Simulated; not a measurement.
# Cd4Fe4O12, PBE +U: a self-consistent calculation at fixed positions

Program: an electronic-structure code (development build), plane waves with its own PAW datasets. The cell is a known structure type with other elements put in, at an estimated volume. It was generated, and needn't be a real material.

## Input

Lengths are in Å, energies in eV and positions fractional. Keys for the starting density, mixing and convergence are left out.

```yaml
crystal:
  lattice:
    - [2.71500297, 4.70253127, 0.0]
    - [8.14500892, -4.70253127, 0.0]
    - [-2.71500297, 1.56751009, 4.50441945]
  atoms:
    - { symbol: Cd, position: [0.0, 0.0, 0.0] }
    - { symbol: Cd, position: [0.5, 0.5, 0.0] }
    - { symbol: Cd, position: [0.0, 0.5, 0.5] }
    - { symbol: Cd, position: [0.5, 0.0, 0.5] }
    - { symbol: Fe, position: [0.0, 0.22288, 0.66864] }
    - { symbol: Fe, position: [0.5, 0.72288, 0.66864] }
    - { symbol: Fe, position: [0.0, 0.72288, 0.16864] }
    - { symbol: Fe, position: [0.5, 0.22288, 0.16864] }
    - { symbol: O, position: [0.2336, 0.17204, 0.86632] }
    - { symbol: O, position: [0.7336, 0.67204, 0.86632] }
    - { symbol: O, position: [0.2081, 0.73034, 0.86632] }
    - { symbol: O, position: [0.7081, 0.23034, 0.86632] }
    - { symbol: O, position: [0.0583, 0.46394, 0.86632] }
    - { symbol: O, position: [0.5583, 0.96394, 0.86632] }
    - { symbol: O, position: [0.2664, 0.17204, 0.36632] }
    - { symbol: O, position: [0.7664, 0.67204, 0.36632] }
    - { symbol: O, position: [0.2919, 0.73034, 0.36632] }
    - { symbol: O, position: [0.7919, 0.23034, 0.36632] }
    - { symbol: O, position: [0.4417, 0.46394, 0.36632] }
    - { symbol: O, position: [0.9417, 0.96394, 0.36632] }
kpoints:
  mp_grid: { grid: [4, 3, 4], shift: [0.0, 0.5, 0.5] }
magnetization:
  spin_polarized: true
scf:
  occupations: { method: fermi_dirac, width: 0.0515 }
hamiltonian:
  pseudopotentials: { kind: paw }
  xc: pbe
  hubbard: { projectors: atomic, sites: [{ species: Fe, l: d, u_eff: 6.02 }] }
basis:
  ecutwfc: 420
```

## Result

- Free energy: -57724.0018 eV per cell, -2886.2001 eV per atom (its zero depends on the PAW datasets)
- Energy extrapolated to zero smearing: -57723.9793 eV per cell
- Valence electrons: 216
- k-points at the start of the run: 18
- Spin: collinear

Electrons near each atom are the smooth valence density's integral over a sphere (radii in Å: Cd 1.40, Fe 1.40, O 0.95). The spheres may overlap, only waves up to 11 Å⁻¹ are summed, and the values aren't ionic charges. The spin moments are the program's own, from other spheres that don't overlap.

| Atom | Electrons | Spin moment, μB |
|---|---|---|
| Cd 1 | 18.66 | 0.01 |
| Cd 2 | 18.66 | 0.01 |
| Cd 3 | 18.66 | 0.01 |
| Cd 4 | 18.66 | 0.01 |
| Fe 5 | 16.17 | 3.52 |
| Fe 6 | 16.17 | 3.52 |
| Fe 7 | 16.17 | 3.52 |
| Fe 8 | 16.17 | 3.52 |
| O 9 | 5.64 | 0.01 |
| O 10 | 5.64 | 0.01 |
| O 11 | 5.64 | 0.01 |
| O 12 | 5.64 | 0.01 |
| O 13 | 5.64 | 0.01 |
| O 14 | 5.64 | 0.01 |
| O 15 | 5.64 | 0.01 |
| O 16 | 5.64 | 0.01 |
| O 17 | 5.64 | 0.01 |
| O 18 | 5.64 | 0.01 |
| O 19 | 5.64 | 0.01 |
| O 20 | 5.64 | 0.01 |

Long-wave Fourier components of the smooth valence density, as its integral over the cell times exp(-iG·r), in electrons:

| h k l | d, Å | Re | Im |
|---|---|---|---|
| 1 1 -1 | 3.860 | 1.82 | 29.6 |
| 1 -1 1 | 3.860 | 1.82 | -29.6 |
| 0 2 0 | 3.860 | 1.82 | -29.6 |
| 1 1 1 | 2.744 | 73.9 | 14.7 |
| 1 -1 -1 | 2.744 | 73.9 | -14.7 |
| 0 2 -2 | 2.744 | 73.9 | -14.7 |
| 2 0 0 | 2.715 | 73.5 | 0.00 |
| 1 3 -1 | 2.715 | 73.5 | 0.00 |
| 1 -3 1 | 2.715 | 73.5 | 0.00 |
| 2 0 1 | 2.325 | 14.8 | -13.3 |
| 2 0 -1 | 2.325 | -14.8 | -13.3 |
| 1 3 0 | 2.325 | -14.8 | 13.3 |
| 1 -3 0 | 2.325 | 14.8 | 13.3 |
| 1 3 -2 | 2.325 | 14.8 | 13.3 |

This state isn't known to be the ground state.
